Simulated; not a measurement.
# Cl4Cu2Hg, r2SCAN with spin-orbit coupling: a self-consistent calculation at fixed positions

Program: an electronic-structure code (development build), plane waves with its own PAW datasets. The cell is a known structure type with other elements put in, then strained and with its atoms displaced. It was generated, and needn't be a real material.

## Input

Lengths are in Å, energies in eV and positions fractional. Keys for the starting density, mixing and convergence are left out.

```yaml
crystal:
  lattice:
    - [0.053635, 5.604764, 0.015899]
    - [5.433894, 0.053635, -0.064672]
    - [2.80875, 2.813224, -5.379056]
  atoms:
    - { symbol: Cl, position: [0.392815, 0.414779, 0.733801] }
    - { symbol: Cl, position: [0.589787, 0.120985, 0.272359] }
    - { symbol: Cl, position: [0.849676, 0.869385, 0.745811] }
    - { symbol: Cl, position: [0.130595, 0.60363, 0.268618] }
    - { symbol: Cu, position: [0.755875, 0.239724, 0.498093], spin: 1, spin_axis: [0.41993, 0.4206, -0.80421] }
    - { symbol: Cu, position: [0.248443, 0.752722, 0.498062], spin: 1, spin_axis: [0.41993, 0.4206, -0.80421] }
    - { symbol: Hg, position: [0.988305, 0.999996, 0.001259] }
kpoints:
  mp_grid: { grid: [4, 4, 4], shift: [0.5, 0.5, 0.0] }
magnetization:
  noncollinear: true
  spin_orbit: true
scf:
  occupations: { method: fermi_dirac }
hamiltonian:
  pseudopotentials: { kind: paw_fr }
  xc: r2scan
total_charge: -1
basis:
  ecutwfc: 500
```

## Result

- Free energy: -31391.7060 eV per cell, -4484.5294 eV per atom (its zero depends on the PAW datasets)
- Energy extrapolated to zero smearing: -31391.6552 eV per cell
- Valence electrons: 87
- k-points at the start of the run: 64
- Spin: spinor wavefunctions, with every site's spin moment under 0.01 μB

Electrons near each atom are the smooth valence density's integral over a sphere (radii in Å: Cl 1.28, Cu 1.40, Hg 1.40). The spheres may overlap, only waves up to 11 Å⁻¹ are summed, and the values aren't ionic charges.

| Atom | Electrons |
|---|---|
| Cl 1 | 6.34 |
| Cl 2 | 6.36 |
| Cl 3 | 6.37 |
| Cl 4 | 6.35 |
| Cu 5 | 18.60 |
| Cu 6 | 18.70 |
| Hg 7 | 18.73 |

Long-wave Fourier components of the smooth valence density, as its integral over the cell times exp(-iG·r), in electrons:

| h k l | d, Å | Re | Im |
|---|---|---|---|
| 0 0 1 | 5.353 | -19.7 | -0.46 |
| 1 0 0 | 4.978 | 15.3 | 1.13 |
| 1 0 1 | 4.952 | 14.1 | 1.18 |
| 0 1 1 | 4.892 | 13.7 | -0.43 |
| 0 1 0 | 4.798 | 16.4 | 0.77 |
| 1 1 1 | 3.939 | -16.9 | 0.86 |
| 1 -1 0 | 3.863 | -17.0 | 3.40 |
| 1 1 2 | 3.193 | 42.8 | -13.3 |
| 1 -1 -1 | 3.165 | 44.4 | -15.3 |
| 1 1 0 | 3.153 | 42.2 | 15.8 |
| 1 -1 1 | 3.101 | 41.8 | 14.4 |
| 1 0 -1 | 3.019 | 13.6 | 1.33 |
| 0 1 2 | 3.016 | 14.5 | -0.15 |
| 1 0 2 | 3.002 | 14.1 | 0.92 |

This state isn't known to be the ground state.
